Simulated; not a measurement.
# LiO3S, B3LYP: a self-consistent calculation at fixed positions

Program: an electronic-structure code (development build), plane waves with its own PAW datasets. The system is an isolated atom, molecule or cluster in a periodic box.

## Input

Lengths are in Å, energies in eV and positions fractional. Keys for the starting density, mixing and convergence are left out.

```yaml
crystal:
  lattice:
    - [11.741632, 0.0, 0.0]
    - [0.0, 10.319763, 0.0]
    - [0.0, 0.0, 12.184061]
  atoms:
    - { symbol: Li, position: [0.645397597, 0.428160974, 0.633190408], spin: 0.2 }
    - { symbol: O, position: [0.543048207, 0.538290698, 0.559761694], spin: 0.2 }
    - { symbol: S, position: [0.449200853, 0.545199156, 0.481079448], spin: 0.2 }
    - { symbol: O, position: [0.354602403, 0.462963673, 0.485538896], spin: 0.2 }
    - { symbol: O, position: [0.493776006, 0.571839026, 0.366809592], spin: 0.2 }
kpoints:
  mp_grid: { grid: [1, 1, 1], shift: [0, 0, 0] }
magnetization:
  spin_polarized: true
scf:
  occupations: { method: fermi_dirac }
hamiltonian:
  pseudopotentials: { kind: paw }
  xc: b3lyp
basis:
  ecutwfc: 420
```

## Result

- Free energy: -2817.3557 eV per cell, -563.4711 eV per atom (its zero depends on the PAW datasets)
- Energy extrapolated to zero smearing: -2817.3557 eV per cell
- Valence electrons: 27
- k-points at the start of the run: 1
- Spin: collinear
- Total spin moment of the cell: about 1.0 μB

Electrons near each atom are the smooth valence density's integral over a sphere (radii in Å: Li 1.40, O 0.95, S 1.32). The spheres may overlap, only waves up to 11 Å⁻¹ are summed, and the values aren't ionic charges. The spin moments are the program's own, from other spheres that don't overlap.

| Atom | Electrons | Spin moment, μB |
|---|---|---|
| Li 1 | 2.56 | 0.01 |
| O 2 | 5.97 | 0.08 |
| S 3 | 9.10 | 0.09 |
| O 4 | 5.98 | 0.12 |
| O 5 | 5.81 | 0.15 |

Long-wave Fourier components of the smooth valence density, as its integral over the cell times exp(-iG·r), in electrons:

| h k l | d, Å | Re | Im |
|---|---|---|---|
| 0 0 1 | 12.184 | -22.9 | -1.92 |
| 1 0 0 | 11.742 | -22.4 | -3.40 |
| 0 1 0 | 10.320 | -24.5 | 3.33 |
| 1 0 1 | 8.455 | 16.2 | 6.05 |
| 1 0 -1 | 8.455 | 21.4 | 1.55 |
| 0 1 1 | 7.875 | 23.0 | -0.98 |
| 0 1 -1 | 7.875 | 18.8 | -4.02 |
| 1 1 0 | 7.751 | 20.0 | -0.77 |
| 1 -1 0 | 7.751 | 20.6 | 7.13 |
| 1 1 1 | 6.540 | -16.1 | -1.99 |
| 1 1 -1 | 6.540 | -17.1 | 0.96 |
| 1 -1 1 | 6.540 | -13.3 | -8.72 |
| 1 -1 -1 | 6.540 | -21.9 | -4.41 |
| 0 0 2 | 6.092 | 13.5 | 1.74 |

This state isn't known to be the ground state.
